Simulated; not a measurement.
# Re2Sb2Li2, LDA with spin-orbit coupling: a self-consistent calculation at fixed positions

Program: an electronic-structure code (development build), plane waves with its own PAW datasets. The cell is a known structure type with other elements put in, at an estimated volume. It was generated, and needn't be a real material.

## Input

Lengths are in Å, energies in eV and positions fractional. Keys for the starting density, mixing and convergence are left out.

```yaml
crystal:
  lattice:
    - [4.328545, 0.0, 0.0]
    - [-2.164272, 3.748634, 0.0]
    - [0.0, 0.0, 7.965682]
  atoms:
    - { symbol: Re, position: [0.0, 0.0, 0.0], spin: 2, spin_axis: [1.0, 0.0, 0.0] }
    - { symbol: Re, position: [0.0, 0.0, 0.5], spin: 2, spin_axis: [1.0, 0.0, 0.0] }
    - { symbol: Sb, position: [0.6667, 0.3333, 0.25] }
    - { symbol: Sb, position: [0.3334, 0.6667, 0.75] }
    - { symbol: Li, position: [0.3333, 0.6667, 0.25] }
    - { symbol: Li, position: [0.6666, 0.3333, 0.75] }
kpoints:
  mp_grid: { grid: [5, 5, 3], shift: [0.0, 0.0, 0.0] }
magnetization:
  noncollinear: true
  spin_orbit: true
scf:
  occupations: { method: fermi_dirac }
hamiltonian:
  pseudopotentials: { kind: paw_fr }
  xc: lda
basis:
  ecutwfc: 420
```

## Result

- Free energy: -34338.5958 eV per cell, -5723.0993 eV per atom (its zero depends on the PAW datasets)
- Energy extrapolated to zero smearing: -34338.4939 eV per cell
- Valence electrons: 66
- k-points at the start of the run: 22
- Spin: spinor wavefunctions
- Total spin moment of the cell: about (3.4, 0.0, 0.0) μB

Electrons near each atom are the smooth valence density's integral over a sphere (radii in Å: Re 1.40, Sb 1.40, Li 1.40). The spheres may overlap, only waves up to 11 Å⁻¹ are summed, and the values aren't ionic charges. The spin moments are the program's own, under a smooth weight round each atom that overlaps its neighbours', so an atom can show some of a neighbour's spin and they needn't add up to the total.

| Atom | Electrons | Spin moment (x, y, z), μB |
|---|---|---|
| Re 1 | 13.10 | 1.16, 0.00, 0.00 |
| Re 2 | 13.10 | 1.16, 0.00, 0.00 |
| Sb 3 | 13.09 | -0.01, 0.00, 0.00 |
| Sb 4 | 13.09 | -0.01, 0.00, 0.00 |
| Li 5 | 3.05 | -0.01, 0.00, 0.00 |
| Li 6 | 3.05 | -0.01, 0.00, 0.00 |

Long-wave Fourier components of the smooth valence density, as its integral over the cell times exp(-iG·r), in electrons:

| h k l | d, Å | Re | Im |
|---|---|---|---|
| 0 0 2 | 3.983 | -5.00 | 0.00 |
| 0 1 0 | 3.749 | 7.44 | 0.00 |
| 1 -1 0 | 3.749 | 7.44 | 0.00 |
| 1 0 0 | 3.749 | 7.44 | 0.00 |
| 0 1 1 | 3.392 | -13.4 | 0.00 |
| 0 1 -1 | 3.392 | 13.4 | 0.00 |
| 1 -1 1 | 3.392 | -13.4 | 0.01 |
| 1 -1 -1 | 3.392 | 13.4 | -0.01 |
| 1 0 1 | 3.392 | 13.4 | -0.01 |
| 1 0 -1 | 3.392 | -13.4 | 0.01 |
| 0 1 2 | 2.730 | 24.5 | 0.00 |
| 0 1 -2 | 2.730 | 24.5 | 0.00 |
| 1 0 2 | 2.730 | 24.5 | 0.00 |
| 1 0 -2 | 2.730 | 24.5 | 0.00 |

This state isn't known to be the ground state.
